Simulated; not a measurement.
# Cu3NbS4, a composed functional: a self-consistent calculation at fixed positions

Program: an electronic-structure code (development build), plane waves with its own PAW datasets. The cell matches entry 2206580 of the Crystallography Open Database, at 1.000 times its volume per atom.

## Input

Lengths are in Å, energies in eV and positions fractional. Keys for the starting density, mixing and convergence are left out.

```yaml
crystal:
  lattice:
    - [5.499834, 0.0, 0.0]
    - [0.0, 5.499834, 0.0]
    - [0.0, 0.0, 5.499834]
  atoms:
    - { symbol: Cu, position: [0.5, 0.0, 0.0] }
    - { symbol: Cu, position: [0.0, 0.5, 0.0] }
    - { symbol: Cu, position: [0.0, 0.0, 0.5] }
    - { symbol: Nb, position: [0.0, 0.0, 0.0] }
    - { symbol: S, position: [0.2426, 0.2426, 0.2426] }
    - { symbol: S, position: [0.2426, 0.7574, 0.7574] }
    - { symbol: S, position: [0.7574, 0.7574, 0.2426] }
    - { symbol: S, position: [0.7574, 0.2426, 0.7574] }
kpoints:
  mp_grid: { grid: [2, 2, 2], shift: [0, 0, 0] }
magnetization:
  spin_polarized: false
scf:
  occupations: { method: cold, width: 0.2745 }
hamiltonian:
  pseudopotentials: { kind: paw }
  xc: { exchange: pbesol, correlation: pbesol, exx: { coeff: 0.11 } }
basis:
  ecutwfc: 420
```

## Result

The hybrid ran on the mesh above. Its free energy and density were then corrected to a 4×4×4 mesh, by adding the change that a PBEsol run showed between the two meshes.

- Free energy: -27836.8068 eV per cell, -3479.6008 eV per atom (its zero depends on the PAW datasets)
- Valence electrons: 94
- k-points at the start of the run: 4
- Spin: not polarised

Electrons near each atom are the smooth valence density's integral over a sphere (radii in Å: Cu 1.40, Nb 1.40, S 1.32). The spheres may overlap, only waves up to 11 Å⁻¹ are summed, and the values aren't ionic charges.

| Atom | Electrons |
|---|---|
| Cu 1 | 18.78 |
| Cu 2 | 18.78 |
| Cu 3 | 18.78 |
| Nb 4 | 11.77 |
| S 5 | 5.44 |
| S 6 | 5.44 |
| S 7 | 5.44 |
| S 8 | 5.44 |

Long-wave Fourier components of the smooth valence density, as its integral over the cell times exp(-iG·r), in electrons:

| h k l | d, Å | Re | Im |
|---|---|---|---|
| 0 0 1 | 5.500 | 28.6 | 0.00 |
| 0 1 0 | 5.500 | 28.6 | 0.00 |
| 1 0 0 | 5.500 | 28.6 | 0.00 |
| 0 1 1 | 3.889 | -7.45 | 0.00 |
| 0 1 -1 | 3.889 | -7.45 | 0.00 |
| 1 0 1 | 3.889 | -7.45 | 0.00 |
| 1 0 -1 | 3.889 | -7.45 | 0.00 |
| 1 1 0 | 3.889 | -7.45 | 0.00 |
| 1 -1 0 | 3.889 | -7.45 | 0.00 |
| 1 1 1 | 3.175 | -37.6 | 11.4 |
| 1 1 -1 | 3.175 | -37.6 | -11.4 |
| 1 -1 1 | 3.175 | -37.6 | -11.4 |
| 1 -1 -1 | 3.175 | -37.6 | 11.4 |
| 0 0 2 | 2.750 | 39.3 | 0.00 |

This state isn't known to be the ground state.
